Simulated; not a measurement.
# Sn3Rh3Tm3, PBE: a self-consistent calculation at fixed positions

Program: an electronic-structure code (development build), plane waves with its own PAW datasets. The cell is strained, with displaced atoms. It was generated, and needn't be a real material.

## Input

Lengths are in Å, energies in eV and positions fractional. Keys for the starting density, mixing and convergence are left out.

```yaml
crystal:
  lattice:
    - [3.76993, 6.532166, 0.02664]
    - [-3.77783, 6.536727, 0.027899]
    - [-0.000616, 0.015416, 3.693864]
  atoms:
    - { symbol: Sn, position: [0.752254, 0.244279, 0.52661] }
    - { symbol: Sn, position: [0.25102, 0.00635, 0.504047] }
    - { symbol: Sn, position: [0.017941, 0.745882, 0.524133] }
    - { symbol: Rh, position: [0.334721, 0.326833, 0.513232] }
    - { symbol: Rh, position: [0.664671, 0.660762, 0.494539] }
    - { symbol: Tm, position: [0.419817, 0.586467, 0.05247] }
    - { symbol: Tm, position: [0.600471, 0.980229, 0.026257] }
    - { symbol: Tm, position: [0.988983, 0.399249, 0.012895] }
    - { symbol: Rh, position: [0.001934, 0.981854, 0.020791] }
kpoints:
  mp_grid: { grid: [3, 3, 5], shift: [0.5, 0.5, 0.0] }
magnetization:
  spin_polarized: true
scf:
  occupations: { method: fermi_dirac }
hamiltonian:
  pseudopotentials: { kind: paw }
  xc: pbe
basis:
  ecutwfc: 420
```

## Result

- Free energy: -76022.4616 eV per cell, -8446.9402 eV per atom (its zero depends on the PAW datasets)
- Energy extrapolated to zero smearing: -76022.1039 eV per cell
- Valence electrons: 162
- k-points at the start of the run: 23
- Spin: collinear
- Total spin moment of the cell: about 4.4 μB

Electrons near each atom are the smooth valence density's integral over a sphere (radii in Å: Sn 1.40, Rh 1.40, Tm 1.40). The spheres may overlap, only waves up to 11 Å⁻¹ are summed, and the values aren't ionic charges. The spin moments are the program's own, from other spheres that don't overlap.

| Atom | Electrons | Spin moment, μB |
|---|---|---|
| Sn 1 | 12.47 | 0.00 |
| Sn 2 | 12.46 | 0.00 |
| Sn 3 | 12.51 | 0.00 |
| Rh 4 | 16.26 | 0.05 |
| Rh 5 | 16.33 | 0.04 |
| Tm 6 | 20.97 | 1.47 |
| Tm 7 | 20.94 | 1.47 |
| Tm 8 | 20.94 | 1.46 |
| Rh 9 | 16.64 | 0.01 |

Long-wave Fourier components of the smooth valence density, as its integral over the cell times exp(-iG·r), in electrons:

| h k l | d, Å | Re | Im |
|---|---|---|---|
| 0 1 0 | 6.539 | -1.67 | 1.68 |
| 1 1 0 | 6.534 | -0.42 | -2.98 |
| 1 0 0 | 6.533 | -2.33 | 2.07 |
| 1 2 0 | 3.775 | 0.57 | 19.5 |
| 1 -1 0 | 3.774 | 8.16 | 15.5 |
| 2 1 0 | 3.771 | 8.97 | -14.3 |
| 0 0 1 | 3.694 | 10.3 | -7.73 |
| 0 2 0 | 3.270 | 19.5 | 5.14 |
| 2 2 0 | 3.267 | 18.7 | 5.05 |
| 2 0 0 | 3.266 | 21.6 | -1.41 |
| 1 1 1 | 3.227 | 0.64 | -3.90 |
| 0 1 1 | 3.222 | 7.28 | 3.85 |
| 1 0 1 | 3.221 | 3.21 | 9.16 |
| 0 1 -1 | 3.210 | -0.30 | 0.91 |

This state isn't known to be the ground state. An open f shell has many self-consistent states, and a run often ends in a higher one.
